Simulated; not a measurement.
# Cs2Au2Cl6, LDA: a self-consistent calculation at fixed positions

Program: an electronic-structure code (development build), plane waves with its own PAW datasets. The cell matches entry 1010144 of the Crystallography Open Database, at 1.029 times its volume per atom.

## Input

Lengths are in Å, energies in eV and positions fractional. Keys for the starting density, mixing and convergence are left out.

```yaml
crystal:
  lattice:
    - [0.0, 5.27978595, 5.27978595]
    - [5.27978595, 0.0, 5.27978595]
    - [5.27978595, 5.27978595, 0.0]
  atoms:
    - { symbol: Cs, position: [0.25, 0.25, 0.25] }
    - { symbol: Cs, position: [0.75, 0.75, 0.75] }
    - { symbol: Au, position: [0.5, 0.5, 0.5] }
    - { symbol: Au, position: [0.0, 0.0, 0.0] }
    - { symbol: Cl, position: [0.76, 0.24, 0.24] }
    - { symbol: Cl, position: [0.24, 0.76, 0.24] }
    - { symbol: Cl, position: [0.24, 0.76, 0.76] }
    - { symbol: Cl, position: [0.76, 0.24, 0.76] }
    - { symbol: Cl, position: [0.24, 0.24, 0.76] }
    - { symbol: Cl, position: [0.76, 0.76, 0.24] }
kpoints:
  mp_grid: { grid: [3, 3, 3], shift: [0.0, 0.0, 0.0] }
magnetization:
  spin_polarized: false
scf:
  occupations: { method: methfessel_paxton, width: 0.0477 }
  lower_state_search: "off"
hamiltonian:
  pseudopotentials: { kind: paw }
  xc: lda
basis:
  ecutwfc: 420
```

## Result

- Free energy: -43013.3491 eV per cell, -4301.3349 eV per atom (its zero depends on the PAW datasets)
- Energy extrapolated to zero smearing: -43013.3471 eV per cell
- Valence electrons: 98
- k-points at the start of the run: 4
- Spin: not polarised

Electrons near each atom are the smooth valence density's integral over a sphere (radii in Å: Cs 1.40, Au 1.40, Cl 1.28). The spheres may overlap, only waves up to 11 Å⁻¹ are summed, and the values aren't ionic charges.

| Atom | Electrons |
|---|---|
| Cs 1 | 6.65 |
| Cs 2 | 6.65 |
| Au 3 | 17.53 |
| Au 4 | 17.71 |
| Cl 5 | 6.12 |
| Cl 6 | 6.12 |
| Cl 7 | 6.12 |
| Cl 8 | 6.12 |
| Cl 9 | 6.12 |
| Cl 10 | 6.12 |

Long-wave Fourier components of the smooth valence density, as the integral over the cell of the density times exp(-iG·r), in electrons:

| h k l | d, Å | Re | Im |
|---|---|---|---|
| 0 0 1 | 6.097 | 2.19 | 0.00 |
| 0 1 0 | 6.097 | 2.19 | 0.00 |
| 1 0 0 | 6.097 | 2.19 | 0.00 |
| 1 1 1 | 6.097 | 2.19 | 0.00 |
| 0 1 1 | 5.280 | 31.1 | 0.00 |
| 1 0 1 | 5.280 | 31.1 | 0.00 |
| 1 1 0 | 5.280 | 31.1 | 0.00 |
| 0 1 -1 | 3.733 | 26.9 | 0.00 |
| 1 0 -1 | 3.733 | 26.9 | 0.00 |
| 1 1 2 | 3.733 | 26.9 | 0.00 |
| 1 2 1 | 3.733 | 26.9 | 0.00 |
| 1 -1 0 | 3.733 | 26.9 | 0.00 |
| 2 1 1 | 3.733 | 26.9 | 0.00 |
| 1 1 -1 | 3.184 | -0.54 | 0.00 |

This state isn't known to be the ground state.
